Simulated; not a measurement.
# Ni6V2, PBE: a self-consistent calculation at fixed positions

Program: an electronic-structure code (development build), plane waves with its own PAW datasets. The cell is a slab in vacuum. It was generated, and needn't be a real material.

## Input

Lengths are in Å, energies in eV and positions fractional. Keys for the starting density, mixing and convergence are left out.

```yaml
crystal:
  lattice:
    - [3.563649, 0.0, 0.0]
    - [1.842009, 4.106616, 0.0]
    - [0.0, 0.0, 16.9068]
  atoms:
    - { symbol: Ni, position: [0.050157, 0.858949, 0.167565] }
    - { symbol: Ni, position: [0.876969, 0.237521, 0.355068] }
    - { symbol: Ni, position: [0.686506, 0.639936, 0.070449] }
    - { symbol: Ni, position: [0.57849, 0.01167, 0.267676] }
    - { symbol: Ni, position: [0.336398, 0.234294, 0.121559] }
    - { symbol: Ni, position: [0.167209, 0.630206, 0.305964] }
    - { symbol: V, position: [0.98232, 0.079899, 0.030662] }
    - { symbol: V, position: [0.793976, 0.439622, 0.219678] }
kpoints:
  mp_grid: { grid: [6, 5, 1], shift: [0.0, 0.5, 0.0] }
magnetization:
  spin_polarized: false
scf:
  occupations: { method: fermi_dirac }
  lower_state_search: "off"
hamiltonian:
  pseudopotentials: { kind: paw }
  xc: pbe
basis:
  ecutwfc: 420
```

## Result

- Free energy: -40859.0514 eV per cell, -5107.3814 eV per atom (its zero depends on the PAW datasets)
- Energy extrapolated to zero smearing: -40858.8546 eV per cell
- Valence electrons: 134
- k-points at the start of the run: 16
- Spin: not polarised

Electrons near each atom are the smooth valence density's integral over a sphere (radii in Å: Ni 1.38, V 1.40). The spheres may overlap, only waves up to 11 Å⁻¹ are summed, and the values aren't ionic charges.

| Atom | Electrons |
|---|---|
| Ni 1 | 17.95 |
| Ni 2 | 17.42 |
| Ni 3 | 17.69 |
| Ni 4 | 17.96 |
| Ni 5 | 17.93 |
| Ni 6 | 17.82 |
| V 7 | 12.07 |
| V 8 | 12.42 |

Long-wave Fourier components of the smooth valence density, as the integral over the cell of the density times exp(-iG·r), in electrons:

| h k l | d, Å | Re | Im |
|---|---|---|---|
| 0 0 1 | 16.907 | 33.7 | -99.0 |
| 0 0 2 | 8.453 | -31.5 | -22.9 |
| 0 0 3 | 5.636 | 14.8 | -7.72 |
| 0 0 4 | 4.227 | -8.37 | -32.6 |
| 0 1 0 | 4.107 | 6.74 | -5.13 |
| 0 1 1 | 3.991 | 2.47 | 1.56 |
| 0 1 -1 | 3.991 | 7.25 | 9.97 |
| 0 1 2 | 3.694 | 6.44 | -7.95 |
| 0 1 -2 | 3.694 | -10.4 | 0.74 |
| 0 0 5 | 3.381 | -19.3 | 1.55 |
| 0 1 3 | 3.319 | -13.6 | -0.44 |
| 0 1 -3 | 3.319 | 5.52 | -9.91 |
| 1 1 0 | 3.287 | 4.29 | 0.92 |
| 1 0 0 | 3.252 | 16.3 | 10.2 |

This state isn't known to be the ground state. Spin polarisation was switched off, and a magnetic state may lie much lower.
